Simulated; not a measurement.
# Bi6Cl2O8, PBE: a self-consistent calculation at fixed positions

Program: an electronic-structure code (development build), plane waves with its own PAW datasets. The cell is a slab in vacuum. It was generated, and needn't be a real material.

## Input

Lengths are in Å, energies in eV and positions fractional. Keys for the starting density, mixing and convergence are left out.

```yaml
crystal:
  lattice:
    - [5.69494, 0.0, 0.0]
    - [0.129679, 5.693732, 0.0]
    - [0.0, 0.0, 26.40077936]
  atoms:
    - { symbol: Bi, position: [0.12289, 0.8681, 0.62365827] }
    - { symbol: Bi, position: [0.682391, 0.381685, 0.60769896] }
    - { symbol: Bi, position: [0.624331, 0.817655, 0.51387878] }
    - { symbol: Bi, position: [0.082247, 0.394602, 0.36585413] }
    - { symbol: Bi, position: [0.761792, 0.885108, 0.35903506] }
    - { symbol: Bi, position: [0.1401, 0.341916, 0.51392827] }
    - { symbol: Cl, position: [0.628771, 0.293216, 0.43861527] }
    - { symbol: Cl, position: [0.156701, 0.89104, 0.43983014] }
    - { symbol: O, position: [0.414201, 0.094399, 0.54439974] }
    - { symbol: O, position: [0.955775, 0.128277, 0.3294991] }
    - { symbol: O, position: [0.397813, 0.115405, 0.67050091] }
    - { symbol: O, position: [0.348332, 0.575537, 0.5410361] }
    - { symbol: O, position: [0.99896, 0.188142, 0.57384391] }
    - { symbol: O, position: [0.974805, 0.565145, 0.66550654] }
    - { symbol: O, position: [0.856798, 0.021187, 0.66236081] }
    - { symbol: O, position: [0.895532, 0.671184, 0.56578444] }
kpoints:
  mp_grid: { grid: [3, 3, 1], shift: [0.5, 0.5, 0.0] }
magnetization:
  spin_polarized: false
scf:
  occupations: { method: fermi_dirac }
hamiltonian:
  pseudopotentials: { kind: paw }
  xc: pbe
basis:
  ecutwfc: 420
```

## Result

- Free energy: -81064.6604 eV per cell, -5066.5413 eV per atom (its zero depends on the PAW datasets)
- Energy extrapolated to zero smearing: -81064.4436 eV per cell
- Valence electrons: 152
- k-points at the start of the run: 5
- Spin: not polarised

Electrons near each atom are the smooth valence density's integral over a sphere (radii in Å: Bi 1.40, Cl 1.28, O 0.95). The spheres may overlap, only waves up to 11 Å⁻¹ are summed, and the values aren't ionic charges.

| Atom | Electrons |
|---|---|
| Bi 1 | 12.77 |
| Bi 2 | 12.49 |
| Bi 3 | 12.73 |
| Bi 4 | 12.85 |
| Bi 5 | 12.84 |
| Bi 6 | 13.09 |
| Cl 7 | 6.14 |
| Cl 8 | 6.15 |
| O 9 | 5.61 |
| O 10 | 5.77 |
| O 11 | 5.25 |
| O 12 | 5.71 |
| O 13 | 5.70 |
| O 14 | 5.37 |
| O 15 | 5.45 |
| O 16 | 5.61 |

Long-wave Fourier components of the smooth valence density, as its integral over the cell times exp(-iG·r), in electrons:

| h k l | d, Å | Re | Im |
|---|---|---|---|
| 0 0 1 | 26.401 | -118 | 13.2 |
| 0 0 2 | 13.200 | 42.5 | -21.2 |
| 0 0 3 | 8.800 | 19.1 | 23.0 |
| 0 0 4 | 6.600 | -31.3 | -21.6 |
| 0 1 0 | 5.694 | 7.80 | -6.98 |
| 1 0 0 | 5.694 | 25.4 | 6.55 |
| 0 1 1 | 5.566 | -5.00 | 4.04 |
| 0 1 -1 | 5.566 | -0.43 | 4.93 |
| 1 0 1 | 5.566 | -10.5 | -6.60 |
| 1 0 -1 | 5.566 | -18.6 | 1.60 |
| 0 0 5 | 5.280 | 3.96 | 19.9 |
| 0 1 2 | 5.228 | -4.56 | 2.10 |
| 0 1 -2 | 5.228 | -9.59 | -1.13 |
| 1 0 2 | 5.228 | -12.8 | -2.68 |

This state isn't known to be the ground state.
